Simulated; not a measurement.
# Fe2O4H4, PBE: a self-consistent calculation at fixed positions

Program: an electronic-structure code (development build), plane waves with its own PAW datasets. The cell matches entry 9017381 of the Crystallography Open Database, at 1.047 times its volume per atom.

## Input

Lengths are in Å, energies in eV and positions fractional. Keys for the starting density, mixing and convergence are left out.

```yaml
crystal:
  lattice:
    - [1.55861211, 6.36137127, 0.0]
    - [1.55861211, -6.36137127, 0.0]
    - [0.0, 0.0, -3.93562251]
  symmetry: { detect: false, time_reversal: true }
  atoms:
    - { symbol: Fe, position: [0.6863, 0.3137, 0.75], spin: 4.0 }
    - { symbol: Fe, position: [0.3137, 0.6863, 0.25], spin: 4.0 }
    - { symbol: O, position: [0.2842, 0.7158, 0.75] }
    - { symbol: O, position: [0.7158, 0.2842, 0.25] }
    - { symbol: O, position: [0.0724, 0.9276, 0.75] }
    - { symbol: O, position: [0.9276, 0.0724, 0.25] }
    - { symbol: H, position: [0.0143, 0.9857, 0.6337] }
    - { symbol: H, position: [0.9857, 0.0143, 0.1337] }
    - { symbol: H, position: [0.9857, 0.0143, 0.3663] }
    - { symbol: H, position: [0.0143, 0.9857, 0.8663] }
kpoints:
  mp_grid: { grid: [6, 6, 5], shift: [0.0, 0.0, 0.5] }
magnetization:
  spin_polarized: true
scf:
  occupations: { method: fermi_dirac }
  lower_state_search: standard
hamiltonian:
  pseudopotentials: { kind: paw }
  xc: pbe
basis:
  ecutwfc: 420
```

## Result

- Free energy: -11283.7299 eV per cell, -1128.3730 eV per atom (its zero depends on the PAW datasets)
- Energy extrapolated to zero smearing: -11283.6243 eV per cell
- Valence electrons: 60
- k-points at the start of the run: 92
- Spin: collinear
- Total spin moment of the cell: about 0.0 μB

Electrons near each atom are the smooth valence density's integral over a sphere (radii in Å: Fe 1.40, O 0.95, H 0.66). The spheres may overlap, only waves up to 11 Å⁻¹ are summed, and the values aren't ionic charges. The spin moments are the program's own, from other spheres that don't overlap.

| Atom | Electrons | Spin moment, μB |
|---|---|---|
| Fe 1 | 15.97 | 3.05 |
| Fe 2 | 15.97 | -3.04 |
| O 3 | 5.73 | -0.03 |
| O 4 | 5.73 | 0.03 |
| O 5 | 6.23 | 0.01 |
| O 6 | 6.23 | -0.01 |
| H 7 | 1.48 | 0.00 |
| H 8 | 1.48 | 0.00 |
| H 9 | 1.48 | 0.00 |
| H 10 | 1.48 | 0.00 |

Long-wave Fourier components of the smooth valence density, as its integral over the cell times exp(-iG·r), in electrons:

| h k l | d, Å | Re | Im |
|---|---|---|---|
| 1 -1 0 | 6.361 | -20.6 | 0.00 |
| 1 -1 1 | 3.347 | 20.9 | 0.00 |
| 1 -1 -1 | 3.347 | -20.9 | 0.00 |
| 2 -2 0 | 3.181 | 5.20 | 0.00 |
| 0 1 0 | 3.028 | -0.76 | 0.00 |
| 1 0 0 | 3.028 | -0.76 | 0.00 |
| 1 -2 0 | 2.512 | 27.1 | 0.00 |
| 2 -1 0 | 2.512 | 27.1 | 0.00 |
| 2 -2 1 | 2.474 | -6.12 | 0.00 |
| 2 -2 -1 | 2.474 | 6.12 | 0.00 |
| 0 1 1 | 2.400 | 7.45 | 0.00 |
| 0 1 -1 | 2.400 | -7.45 | 0.00 |
| 1 0 1 | 2.400 | -7.45 | 0.00 |
| 1 0 -1 | 2.400 | 7.45 | 0.00 |

This state isn't known to be the ground state.
